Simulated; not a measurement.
# TaF3, PBE: a self-consistent calculation at fixed positions

Program: an electronic-structure code (development build), plane waves with its own PAW datasets. The cell matches entry 2311073 of the Crystallography Open Database, at 1.008 times its volume per atom.

## Input

Lengths are in Å, energies in eV and positions fractional. Keys for the starting density, mixing and convergence are left out.

```yaml
crystal:
  lattice:
    - [3.911063, 0.0, 0.0]
    - [0.0, 3.911063, 0.0]
    - [0.0, 0.0, 3.911063]
  atoms:
    - { symbol: Ta, position: [0.0, 0.0, 0.0] }
    - { symbol: F, position: [0.5, 0.0, 0.0] }
    - { symbol: F, position: [0.0, 0.5, 0.0] }
    - { symbol: F, position: [0.0, 0.0, 0.5] }
kpoints:
  mp_grid: { grid: [5, 5, 5], shift: [0.5, 0.5, 0.5] }
magnetization:
  spin_polarized: false
scf:
  occupations: { method: fermi_dirac, width: 0.0255 }
  lower_state_search: "off"
hamiltonian:
  pseudopotentials: { kind: paw }
  xc: pbe
basis:
  ecutwfc: 420
```

## Result

- Free energy: -12357.7723 eV per cell, -3089.4431 eV per atom (its zero depends on the PAW datasets)
- Energy extrapolated to zero smearing: -12357.7590 eV per cell
- Valence electrons: 34
- k-points at the start of the run: 10
- Spin: not polarised

Electrons near each atom are the smooth valence density's integral over a sphere (radii in Å: Ta 1.40, F 0.96). The spheres may overlap, only waves up to 11 Å⁻¹ are summed, and the values aren't ionic charges.

| Atom | Electrons |
|---|---|
| Ta 1 | 12.19 |
| F 2 | 6.84 |
| F 3 | 6.84 |
| F 4 | 6.84 |

Long-wave Fourier components of the smooth valence density, as its integral over the cell times exp(-iG·r), in electrons:

| h k l | d, Å | Re | Im |
|---|---|---|---|
| 0 0 1 | 3.911 | 14.5 | 0.00 |
| 0 1 0 | 3.911 | 14.5 | 0.00 |
| 1 0 0 | 3.911 | 14.5 | 0.00 |
| 0 1 1 | 2.765 | 0.80 | 0.00 |
| 0 1 -1 | 2.765 | 0.80 | 0.00 |
| 1 0 1 | 2.765 | 0.80 | 0.00 |
| 1 0 -1 | 2.765 | 0.80 | 0.00 |
| 1 1 0 | 2.765 | 0.80 | 0.00 |
| 1 -1 0 | 2.765 | 0.80 | 0.00 |
| 1 1 1 | 2.258 | -8.96 | 0.00 |
| 1 1 -1 | 2.258 | -8.96 | 0.00 |
| 1 -1 1 | 2.258 | -8.96 | 0.00 |
| 1 -1 -1 | 2.258 | -8.96 | 0.00 |
| 0 0 2 | 1.956 | 15.1 | 0.00 |

This state isn't known to be the ground state.
